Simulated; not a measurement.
# K8Te, PBE: a self-consistent calculation at fixed positions

Program: an electronic-structure code (development build), plane waves with its own PAW datasets. The cell is a slab in vacuum. It was generated, and needn't be a real material.

## Input

Lengths are in Å, energies in eV and positions fractional. Keys for the starting density, mixing and convergence are left out.

```yaml
crystal:
  lattice:
    - [7.822615, 0.0, 0.0]
    - [3.84077, -6.593642, 0.0]
    - [0.0, 0.0, 20.79739613]
  atoms:
    - { symbol: K, position: [0.958297, 0.528257, 0.58084191] }
    - { symbol: K, position: [0.343199, 0.372947, 0.41057592] }
    - { symbol: K, position: [0.348185, 0.811107, 0.42779842] }
    - { symbol: K, position: [0.931308, 0.086868, 0.58323892] }
    - { symbol: K, position: [0.459566, 0.03342, 0.59129499] }
    - { symbol: K, position: [0.827903, 0.309099, 0.40870501] }
    - { symbol: Te, position: [0.152124, 0.21642, 0.49244051] }
    - { symbol: K, position: [0.437547, 0.546466, 0.58448922] }
    - { symbol: K, position: [0.799705, 0.810844, 0.42852261] }
kpoints:
  mp_grid: { grid: [3, 3, 1], shift: [0.0, 0.0, 0.0] }
magnetization:
  spin_polarized: false
scf:
  occupations: { method: fermi_dirac }
  lower_state_search: "off"
hamiltonian:
  pseudopotentials: { kind: paw }
  xc: pbe
efield:
  axis: 3
  dipole_correction: true
  amplitude: -0.052
basis:
  ecutwfc: 420
```

## Result

- Free energy: -19279.8899 eV per cell, -2142.2100 eV per atom (its zero depends on the PAW datasets)
- Energy extrapolated to zero smearing: -19279.8186 eV per cell
- Valence electrons: 88
- k-points at the start of the run: 5
- Spin: not polarised

Electrons near each atom are the smooth valence density's integral over a sphere (radii in Å: K 1.40, Te 1.40). The spheres may overlap, only waves up to 11 Å⁻¹ are summed, and the values aren't ionic charges.

| Atom | Electrons |
|---|---|
| K 1 | 7.94 |
| K 2 | 7.90 |
| K 3 | 7.90 |
| K 4 | 7.88 |
| K 5 | 7.90 |
| K 6 | 7.91 |
| Te 7 | 14.44 |
| K 8 | 7.85 |
| K 9 | 7.84 |

Long-wave Fourier components of the smooth valence density, as its integral over the cell times exp(-iG·r), in electrons:

| h k l | d, Å | Re | Im |
|---|---|---|---|
| 0 0 1 | 20.797 | -77.1 | 0.05 |
| 0 0 2 | 10.399 | 49.0 | 0.45 |
| 0 0 3 | 6.933 | -15.0 | -1.64 |
| 1 0 0 | 6.760 | 5.40 | -9.83 |
| 1 1 0 | 6.696 | -8.05 | -11.4 |
| 0 1 0 | 6.594 | -0.23 | -14.3 |
| 1 0 1 | 6.428 | -5.82 | 10.2 |
| 1 0 -1 | 6.428 | -6.05 | 9.63 |
| 1 1 1 | 6.374 | 8.43 | 10.4 |
| 1 1 -1 | 6.374 | 8.07 | 12.0 |
| 0 1 1 | 6.285 | -0.52 | 14.9 |
| 0 1 -1 | 6.285 | -0.18 | 11.7 |
| 1 0 2 | 5.667 | 7.30 | -10.8 |
| 1 0 -2 | 5.667 | 7.13 | -9.37 |

This state isn't known to be the ground state.
